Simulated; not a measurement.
# ClLuO3Bi2, a composed functional: a self-consistent calculation at fixed positions

Program: an electronic-structure code (development build), plane waves with its own PAW datasets. The cell is a crystal's, with a point defect. It was generated, and needn't be a real material.

## Input

Lengths are in Å, energies in eV and positions fractional. Keys for the starting density, mixing and convergence are left out.

```yaml
crystal:
  lattice:
    - [3.87936, -0.022766, -0.047426]
    - [-0.022766, 3.947115, -0.027739]
    - [-0.109857, -0.064253, 8.884504]
  atoms:
    - { symbol: Cl, position: [0.064046, 0.042384, 0.493896] }
    - { symbol: Lu, position: [0.995954, 0.017471, 0.007786] }
    - { symbol: O, position: [0.93223, 0.452923, 0.86086] }
    - { symbol: O, position: [0.539345, 0.027389, 0.145632] }
    - { symbol: O, position: [0.985355, 0.49582, 0.139231] }
    - { symbol: Bi, position: [0.483335, 0.432966, 0.678616] }
    - { symbol: Bi, position: [0.466736, 0.483506, 0.291655] }
kpoints:
  mp_grid: { grid: [5, 5, 2], shift: [0.5, 0.5, 0.5] }
magnetization:
  spin_polarized: false
scf:
  occupations: { method: fermi_dirac }
  lower_state_search: "off"
hamiltonian:
  pseudopotentials: { kind: paw }
  xc: { exchange: r2scan, correlation: pbesol }
basis:
  ecutwfc: 500
```

## Result

- Free energy: -42407.5365 eV per cell, -6058.2195 eV per atom (its zero depends on the PAW datasets)
- Energy extrapolated to zero smearing: -42407.5048 eV per cell
- Valence electrons: 80
- k-points at the start of the run: 25
- Spin: not polarised

Electrons near each atom are the smooth valence density's integral over a sphere (radii in Å: Cl 1.28, Lu 1.40, O 0.95, Bi 1.40). The spheres may overlap, only waves up to 11 Å⁻¹ are summed, and the values aren't ionic charges.

| Atom | Electrons |
|---|---|
| Cl 1 | 6.27 |
| Lu 2 | 22.90 |
| O 3 | 5.63 |
| O 4 | 5.72 |
| O 5 | 5.71 |
| Bi 6 | 12.63 |
| Bi 7 | 12.57 |

Long-wave Fourier components of the smooth valence density, as its integral over the cell times exp(-iG·r), in electrons:

| h k l | d, Å | Re | Im |
|---|---|---|---|
| 0 0 1 | 8.882 | 18.7 | -6.83 |
| 0 0 2 | 4.441 | 6.22 | -9.92 |
| 0 1 0 | 3.947 | 0.11 | -11.0 |
| 1 0 0 | 3.878 | 9.16 | -0.50 |
| 0 1 -1 | 3.626 | 14.6 | 2.90 |
| 0 1 1 | 3.587 | 19.9 | -4.14 |
| 1 0 -1 | 3.587 | 25.7 | 2.76 |
| 1 0 1 | 3.522 | 23.0 | 8.05 |
| 0 1 -2 | 2.971 | 33.3 | 4.31 |
| 0 0 3 | 2.961 | 14.4 | -1.09 |
| 1 0 -2 | 2.958 | 31.1 | -4.39 |
| 0 1 2 | 2.929 | 29.6 | -3.63 |
| 1 0 2 | 2.886 | 30.4 | 4.95 |
| 1 -1 0 | 2.783 | 20.6 | -0.21 |

This state isn't known to be the ground state.
